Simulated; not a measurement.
# Ca4C6Li2H2, PBE: a self-consistent calculation at fixed positions

Program: an electronic-structure code (development build), plane waves with its own PAW datasets. The cell is disordered. It was generated, and needn't be a real material.

## Input

Lengths are in Å, energies in eV and positions fractional. Keys for the starting density, mixing and convergence are left out.

```yaml
crystal:
  lattice:
    - [5.1868, 1.407537, -0.208783]
    - [0.728552, 6.975646, 0.706045]
    - [1.025697, -0.058972, 5.325552]
  atoms:
    - { symbol: Ca, position: [0.000621, 0.796794, 0.416624] }
    - { symbol: Ca, position: [0.572122, 0.398279, 0.782215] }
    - { symbol: Ca, position: [0.953101, 0.596318, 0.948585] }
    - { symbol: Ca, position: [0.161466, 0.086529, 0.923169] }
    - { symbol: C, position: [0.526973, 0.786845, 0.744602] }
    - { symbol: C, position: [0.168674, 0.081274, 0.445261] }
    - { symbol: C, position: [0.28391, 0.267284, 0.234543] }
    - { symbol: C, position: [0.190653, 0.361243, 0.602669] }
    - { symbol: C, position: [0.342328, 0.513799, 0.194065] }
    - { symbol: C, position: [0.564513, 0.632088, 0.397722] }
    - { symbol: Li, position: [0.80888, 0.319177, 0.296879] }
    - { symbol: Li, position: [0.662144, 0.028696, 0.068944] }
    - { symbol: H, position: [0.724409, 0.900367, 0.763482] }
    - { symbol: H, position: [0.911026, 0.971297, 0.74703] }
kpoints:
  mp_grid: { grid: [4, 3, 4], shift: [0.0, 0.5, 0.5] }
magnetization:
  spin_polarized: false
scf:
  occupations: { method: fermi_dirac }
  lower_state_search: "off"
hamiltonian:
  pseudopotentials: { kind: paw }
  xc: pbe
basis:
  ecutwfc: 420
```

## Result

- Free energy: -9196.4032 eV per cell, -656.8859 eV per atom (its zero depends on the PAW datasets)
- Energy extrapolated to zero smearing: -9196.2819 eV per cell
- Valence electrons: 72
- k-points at the start of the run: 24
- Spin: not polarised

Electrons near each atom are the smooth valence density's integral over a sphere (radii in Å: Ca 1.40, C 1.06, Li 1.40, H 0.66). The spheres may overlap, only waves up to 11 Å⁻¹ are summed, and the values aren't ionic charges.

| Atom | Electrons |
|---|---|
| Ca 1 | 8.60 |
| Ca 2 | 8.65 |
| Ca 3 | 8.65 |
| Ca 4 | 8.71 |
| C 5 | 3.34 |
| C 6 | 3.31 |
| C 7 | 3.47 |
| C 8 | 3.32 |
| C 9 | 3.39 |
| C 10 | 3.25 |
| Li 11 | 2.97 |
| Li 12 | 2.86 |
| H 13 | 0.64 |
| H 14 | 0.65 |

Long-wave Fourier components of the smooth valence density, as its integral over the cell times exp(-iG·r), in electrons:

| h k l | d, Å | Re | Im |
|---|---|---|---|
| 0 1 0 | 6.578 | -5.82 | -0.14 |
| 0 0 1 | 5.359 | 3.62 | 4.21 |
| 1 0 0 | 4.997 | 6.40 | -5.65 |
| 1 1 0 | 4.870 | -1.01 | 0.02 |
| 0 1 1 | 4.286 | 0.67 | -6.01 |
| 0 1 -1 | 4.035 | -2.95 | -3.59 |
| 1 1 1 | 3.917 | -0.40 | -1.92 |
| 1 0 1 | 3.876 | -3.02 | -3.55 |
| 1 0 -1 | 3.467 | 3.28 | 4.82 |
| 1 -1 0 | 3.447 | 13.8 | -10.4 |
| 1 1 -1 | 3.356 | -10.1 | -1.91 |
| 1 2 0 | 3.324 | -7.26 | -8.96 |
| 0 2 0 | 3.289 | 1.67 | -1.21 |
| 1 2 1 | 3.015 | 12.7 | -7.88 |

This state isn't known to be the ground state.
